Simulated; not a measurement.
# Si2Pt2Th, PBE: a self-consistent calculation at fixed positions

Program: an electronic-structure code (development build), plane waves with its own PAW datasets. The cell matches entry 1538199 of the Crystallography Open Database, at 0.976 times its volume per atom.

## Input

Lengths are in Å, energies in eV and positions fractional. Keys for the starting density, mixing and convergence are left out.

```yaml
crystal:
  lattice:
    - [0.0, 4.220752, 0.0]
    - [4.220752, 0.0, 0.0]
    - [2.110376, 2.110376, -4.852709]
  atoms:
    - { symbol: Si, position: [0.375, 0.375, 0.25] }
    - { symbol: Si, position: [0.625, 0.625, 0.75] }
    - { symbol: Pt, position: [0.75, 0.25, 0.5] }
    - { symbol: Pt, position: [0.25, 0.75, 0.5] }
    - { symbol: Th, position: [0.0, 0.0, 0.0] }
kpoints:
  mp_grid: { grid: [5, 5, 4], shift: [0.0, 0.0, 0.0] }
magnetization:
  spin_polarized: false
scf:
  occupations: { method: fermi_dirac }
  lower_state_search: "off"
hamiltonian:
  pseudopotentials: { kind: paw }
  xc: pbe
basis:
  ecutwfc: 420
```

## Result

- Free energy: -39556.2732 eV per cell, -7911.2546 eV per atom (its zero depends on the PAW datasets)
- Energy extrapolated to zero smearing: -39556.2333 eV per cell
- Valence electrons: 56
- k-points at the start of the run: 33
- Spin: not polarised

Electrons near each atom are the smooth valence density's integral over a sphere (radii in Å: Si 1.40, Pt 1.40, Th 1.40). The spheres may overlap, only waves up to 11 Å⁻¹ are summed, and the values aren't ionic charges.

| Atom | Electrons |
|---|---|
| Si 1 | 3.93 |
| Si 2 | 3.93 |
| Pt 3 | 17.33 |
| Pt 4 | 17.33 |
| Th 5 | 8.55 |

Long-wave Fourier components of the smooth valence density, as its integral over the cell times exp(-iG·r), in electrons:

| h k l | d, Å | Re | Im |
|---|---|---|---|
| 0 0 1 | 4.853 | -21.8 | 0.00 |
| 0 1 0 | 3.871 | 3.16 | 0.00 |
| 0 1 1 | 3.871 | 3.16 | 0.00 |
| 1 0 0 | 3.871 | 3.16 | 0.00 |
| 1 0 1 | 3.871 | 3.16 | 0.00 |
| 1 1 1 | 2.985 | -15.8 | 0.00 |
| 1 -1 0 | 2.985 | -15.8 | 0.00 |
| 0 1 2 | 2.568 | 3.43 | 0.00 |
| 0 1 -1 | 2.568 | 3.42 | 0.00 |
| 1 0 2 | 2.568 | 3.43 | 0.00 |
| 1 0 -1 | 2.568 | 3.42 | 0.00 |
| 1 1 0 | 2.542 | 20.7 | 0.00 |
| 1 1 2 | 2.542 | 20.7 | 0.00 |
| 1 -1 1 | 2.542 | 20.7 | 0.00 |

This state isn't known to be the ground state.
